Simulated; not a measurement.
# EuCoAl4Ga2, a composed functional: a self-consistent calculation at fixed positions

Program: an electronic-structure code (development build), plane waves with its own PAW datasets. The cell is a known structure type with other elements put in, then strained and with its atoms displaced. It was generated, and needn't be a real material.

## Input

Lengths are in Å, energies in eV and positions fractional. Keys for the starting density, mixing and convergence are left out.

```yaml
crystal:
  lattice:
    - [4.249261, 0.065928, 0.025112]
    - [0.065928, 4.331363, -0.03381]
    - [0.049512, -0.066661, 8.291507]
  atoms:
    - { symbol: Eu, position: [0.996026, 0.992459, 0.493283] }
    - { symbol: Co, position: [0.004321, 0.978889, 0.99664] }
    - { symbol: Al, position: [0.975934, 0.512799, 0.158787] }
    - { symbol: Al, position: [0.534221, 0.014549, 0.182558] }
    - { symbol: Al, position: [0.990997, 0.485265, 0.828104] }
    - { symbol: Al, position: [0.475902, 0.016897, 0.828826] }
    - { symbol: Ga, position: [0.48062, 0.512245, 0.365445] }
    - { symbol: Ga, position: [0.505836, 0.463448, 0.631929] }
kpoints:
  mp_grid: { grid: [4, 4, 2], shift: [0.5, 0.5, 0.5] }
magnetization:
  spin_polarized: false
scf:
  occupations: { method: gaussian, width: 0.1027 }
  lower_state_search: "off"
hamiltonian:
  pseudopotentials: { kind: paw }
  xc: { exchange: { rpbe: 0.89, rpw86: 0.11 }, correlation: lda }
basis:
  ecutwfc: 420
```

## Result

- Free energy: -23883.1747 eV per cell, -2985.3968 eV per atom (its zero depends on the PAW datasets)
- Energy extrapolated to zero smearing: -23883.1490 eV per cell
- Valence electrons: 72
- k-points at the start of the run: 16
- Spin: not polarised

Electrons near each atom are the smooth valence density's integral over a sphere (radii in Å: Eu 1.40, Co 1.39, Al 1.40, Ga 1.40). The spheres may overlap, only waves up to 11 Å⁻¹ are summed, and the values aren't ionic charges.

| Atom | Electrons |
|---|---|
| Eu 1 | 14.79 |
| Co 2 | 16.84 |
| Al 3 | 2.10 |
| Al 4 | 2.10 |
| Al 5 | 2.11 |
| Al 6 | 2.08 |
| Ga 7 | 12.41 |
| Ga 8 | 12.40 |

Long-wave Fourier components of the smooth valence density, as its integral over the cell times exp(-iG·r), in electrons:

| h k l | d, Å | Re | Im |
|---|---|---|---|
| 0 0 1 | 8.290 | -10.9 | -0.42 |
| 0 1 0 | 4.329 | 5.84 | 0.63 |
| 1 0 0 | 4.247 | 5.71 | -0.63 |
| 0 0 2 | 4.145 | 21.7 | 1.63 |
| 0 1 -1 | 3.863 | 13.4 | 2.30 |
| 0 1 1 | 3.812 | 18.4 | 2.30 |
| 1 0 1 | 3.799 | 15.7 | -0.01 |
| 1 0 -1 | 3.762 | 17.1 | 0.09 |
| 1 1 0 | 3.080 | 38.7 | 4.32 |
| 0 1 -2 | 3.018 | 26.8 | 1.07 |
| 1 -1 0 | 2.986 | 37.8 | -3.01 |
| 1 0 2 | 2.985 | 25.9 | 1.27 |
| 0 1 2 | 2.970 | 20.9 | 3.56 |
| 1 0 -2 | 2.949 | 22.3 | -1.43 |

A later search on this cell and these settings reached a state 2.6 meV per atom lower, so the state above isn't the ground state.
